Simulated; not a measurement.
# Ir2Br2O2, PBEsol with spin-orbit coupling: a self-consistent calculation at fixed positions

Program: an electronic-structure code (development build), plane waves with its own PAW datasets. The cell is a known structure type with other elements put in, at an estimated volume. It was generated, and needn't be a real material.

## Input

Lengths are in Å, energies in eV and positions fractional. Keys for the starting density, mixing and convergence are left out.

```yaml
crystal:
  lattice:
    - [3.652911, 0.0, 0.0]
    - [0.0, 3.652911, 0.0]
    - [0.0, 0.0, 7.012267]
  atoms:
    - { symbol: Ir, position: [0.0, 0.5, 0.1789], spin: 1, spin_axis: [0.0, 0.0, 1.0] }
    - { symbol: Ir, position: [0.5, 0.0, 0.8211], spin: 1, spin_axis: [0.0, 0.0, 1.0] }
    - { symbol: Br, position: [0.0, 0.5, 0.6183] }
    - { symbol: Br, position: [0.5, 0.0, 0.3817] }
    - { symbol: O, position: [0.0, 0.0, 0.0] }
    - { symbol: O, position: [0.5, 0.5, 0.0] }
kpoints:
  mp_grid: { grid: [5, 5, 3], shift: [0.0, 0.0, 0.5] }
magnetization:
  noncollinear: true
  spin_orbit: true
scf:
  occupations: { method: fermi_dirac }
hamiltonian:
  pseudopotentials: { kind: paw_fr }
  xc: pbesol
basis:
  ecutwfc: 420
```

## Result

- Free energy: -30247.7081 eV per cell, -5041.2847 eV per atom (its zero depends on the PAW datasets)
- Energy extrapolated to zero smearing: -30247.6312 eV per cell
- Valence electrons: 60
- k-points at the start of the run: 12
- Spin: spinor wavefunctions, with every site's spin moment under 0.01 μB

Electrons near each atom are the smooth valence density's integral over a sphere (radii in Å: Ir 1.40, Br 1.40, O 0.95). The spheres may overlap, only waves up to 11 Å⁻¹ are summed, and the values aren't ionic charges.

| Atom | Electrons |
|---|---|
| Ir 1 | 15.56 |
| Ir 2 | 15.56 |
| Br 3 | 6.03 |
| Br 4 | 6.03 |
| O 5 | 5.49 |
| O 6 | 5.49 |

Long-wave Fourier components of the smooth valence density, as its integral over the cell times exp(-iG·r), in electrons:

| h k l | d, Å | Re | Im |
|---|---|---|---|
| 0 0 1 | 7.012 | 15.7 | 0.00 |
| 0 0 2 | 3.506 | -4.04 | 0.00 |
| 0 1 1 | 3.240 | 0.00 | 14.7 |
| 0 1 -1 | 3.240 | 0.00 | -14.7 |
| 1 0 1 | 3.240 | 0.00 | -14.7 |
| 1 0 -1 | 3.240 | 0.00 | 14.7 |
| 1 1 0 | 2.583 | -13.1 | 0.00 |
| 1 -1 0 | 2.583 | -13.1 | 0.00 |
| 0 1 2 | 2.530 | 0.00 | 16.5 |
| 0 1 -2 | 2.530 | 0.00 | -16.5 |
| 1 0 2 | 2.530 | 0.00 | -16.5 |
| 1 0 -2 | 2.530 | 0.00 | 16.5 |
| 1 1 1 | 2.424 | 3.09 | 0.00 |
| 1 1 -1 | 2.424 | 3.09 | 0.00 |

This state isn't known to be the ground state.
